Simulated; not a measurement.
# BaTiB2Sb6, r2SCANh: a self-consistent calculation at fixed positions

Program: an electronic-structure code (development build), plane waves with its own PAW datasets. The cell is a known structure type with other elements put in, at an estimated volume. It was generated, and needn't be a real material.

## Input

Lengths are in Å, energies in eV and positions fractional. Keys for the starting density, mixing and convergence are left out.

```yaml
crystal:
  lattice:
    - [3.237013, 5.606671, 0.0]
    - [-3.237013, 5.606671, 0.0]
    - [-3.237013, 1.868886, 7.042666]
  atoms:
    - { symbol: Ba, position: [0.0, 0.0, 0.0] }
    - { symbol: Ti, position: [0.5, 0.0, 0.5] }
    - { symbol: B, position: [0.7658, 0.4684, 0.2974] }
    - { symbol: B, position: [0.2342, 0.5316, 0.7026] }
    - { symbol: Sb, position: [0.0767, 0.2869, 0.2905] }
    - { symbol: Sb, position: [0.6364, 0.7862, 0.2905] }
    - { symbol: Sb, position: [0.5774, 0.3459, 0.2905] }
    - { symbol: Sb, position: [0.9233, 0.7131, 0.7095] }
    - { symbol: Sb, position: [0.3636, 0.2138, 0.7095] }
    - { symbol: Sb, position: [0.4226, 0.6541, 0.7095] }
kpoints:
  mp_grid: { grid: [2, 2, 2], shift: [0, 0, 0] }
magnetization:
  spin_polarized: false
scf:
  occupations: { method: fermi_dirac, width: 0.1491 }
hamiltonian:
  pseudopotentials: { kind: paw }
  xc: r2scanh
basis:
  ecutwfc: 500
```

## Result

The hybrid ran on the mesh above. Its free energy and density were then corrected to a 4×4×3 mesh, by adding the change that an r2SCAN run showed between the two meshes.

- Free energy: -47759.7253 eV per cell, -4775.9725 eV per atom (its zero depends on the PAW datasets)
- Valence electrons: 118
- k-points at the start of the run: 4
- Spin: not polarised

Electrons near each atom are the smooth valence density's integral over a sphere (radii in Å: Ba 1.40, Ti 1.40, B 1.15, Sb 1.40). The spheres may overlap, only waves up to 11 Å⁻¹ are summed, and the values aren't ionic charges.

| Atom | Electrons |
|---|---|
| Ba 1 | 7.32 |
| Ti 2 | 11.69 |
| B 3 | 4.44 |
| B 4 | 4.44 |
| Sb 5 | 13.69 |
| Sb 6 | 13.68 |
| Sb 7 | 13.68 |
| Sb 8 | 13.69 |
| Sb 9 | 13.68 |
| Sb 10 | 13.68 |

Long-wave Fourier components of the smooth valence density, as its integral over the cell times exp(-iG·r), in electrons:

| h k l | d, Å | Re | Im |
|---|---|---|---|
| 0 0 1 | 7.043 | -24.7 | 0.00 |
| 0 1 1 | 5.419 | -19.3 | 0.00 |
| 1 0 0 | 5.419 | -19.2 | 0.00 |
| 1 1 0 | 5.419 | -19.2 | 0.00 |
| 0 1 0 | 4.952 | -2.28 | 0.00 |
| 1 0 -1 | 4.952 | -2.26 | 0.00 |
| 1 1 1 | 4.952 | -2.26 | 0.00 |
| 0 1 2 | 3.845 | 36.3 | 0.00 |
| 1 0 1 | 3.845 | 36.2 | 0.00 |
| 1 1 -1 | 3.845 | 36.3 | 0.00 |
| 0 0 2 | 3.521 | -42.8 | 0.00 |
| 1 1 2 | 3.374 | 16.1 | 0.00 |
| 0 1 -1 | 3.374 | 16.1 | 0.00 |
| 1 0 -2 | 3.374 | 16.1 | 0.00 |

This state isn't known to be the ground state.
